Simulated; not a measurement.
# Ho2Au6, PBE: a self-consistent calculation at fixed positions

Program: an electronic-structure code (development build), plane waves with its own PAW datasets. The cell is strained, with displaced atoms. It was generated, and needn't be a real material.

## Input

Lengths are in Å, energies in eV and positions fractional. Keys for the starting density, mixing and convergence are left out.

```yaml
crystal:
  lattice:
    - [6.033602, 0.09574, 0.256247]
    - [0.078459, 5.014773, 0.029028]
    - [0.215086, 0.029732, 4.930602]
  atoms:
    - { symbol: Ho, position: [0.995576, 0.984746, 0.660303], spin: 4.0 }
    - { symbol: Ho, position: [0.50898, 0.506997, 0.371811], spin: -4.0 }
    - { symbol: Au, position: [0.245283, 0.015534, 0.132637] }
    - { symbol: Au, position: [0.750849, 0.026537, 0.137993] }
    - { symbol: Au, position: [0.723697, 0.513263, 0.84074] }
    - { symbol: Au, position: [0.270569, 0.507024, 0.850122] }
    - { symbol: Au, position: [0.998565, 0.492833, 0.337184] }
    - { symbol: Au, position: [0.503023, 0.020564, 0.652886] }
kpoints:
  mp_grid: { grid: [3, 4, 4], shift: [0.0, 0.5, 0.5] }
magnetization:
  spin_polarized: true
scf:
  occupations: { method: gaussian, width: 0.0162 }
hamiltonian:
  pseudopotentials: { kind: paw }
  xc: pbe
basis:
  ecutwfc: 420
```

## Result

- Free energy: -101538.2921 eV per cell, -12692.2865 eV per atom (its zero depends on the PAW datasets)
- Energy extrapolated to zero smearing: -101538.2913 eV per cell
- Valence electrons: 156
- k-points at the start of the run: 24
- Spin: collinear
- Total spin moment of the cell: about -0.1 μB

Electrons near each atom are the smooth valence density's integral over a sphere (radii in Å: Ho 1.40, Au 1.40). The spheres may overlap, only waves up to 11 Å⁻¹ are summed, and the values aren't ionic charges. The spin moments are the program's own, from other spheres that don't overlap.

| Atom | Electrons | Spin moment, μB |
|---|---|---|
| Ho 1 | 19.02 | 3.65 |
| Ho 2 | 19.10 | -3.66 |
| Au 3 | 17.94 | 0.00 |
| Au 4 | 17.96 | 0.00 |
| Au 5 | 17.99 | 0.00 |
| Au 6 | 18.00 | 0.00 |
| Au 7 | 17.90 | 0.00 |
| Au 8 | 17.99 | 0.00 |

Long-wave Fourier components of the smooth valence density, as its integral over the cell times exp(-iG·r), in electrons:

| h k l | d, Å | Re | Im |
|---|---|---|---|
| 1 0 0 | 6.015 | -4.28 | 1.94 |
| 0 1 0 | 5.013 | -0.41 | -2.46 |
| 0 0 1 | 4.917 | -0.03 | 3.93 |
| 1 0 1 | 3.977 | 1.33 | -5.03 |
| 1 1 0 | 3.910 | 8.29 | 1.34 |
| 1 -1 0 | 3.794 | 7.45 | -1.98 |
| 1 0 -1 | 3.656 | 1.14 | 0.51 |
| 0 1 1 | 3.527 | 0.32 | 2.44 |
| 0 1 -1 | 3.493 | 8.05 | -4.96 |
| 1 1 1 | 3.159 | -4.94 | 3.23 |
| 1 -1 1 | 3.074 | 0.64 | 7.36 |
| 2 0 0 | 3.007 | 4.56 | -2.38 |
| 1 1 -1 | 2.970 | 2.48 | -4.13 |
| 1 -1 -1 | 2.938 | -4.16 | -4.05 |

This state isn't known to be the ground state. An open f shell has many self-consistent states, and a run often ends in a higher one.
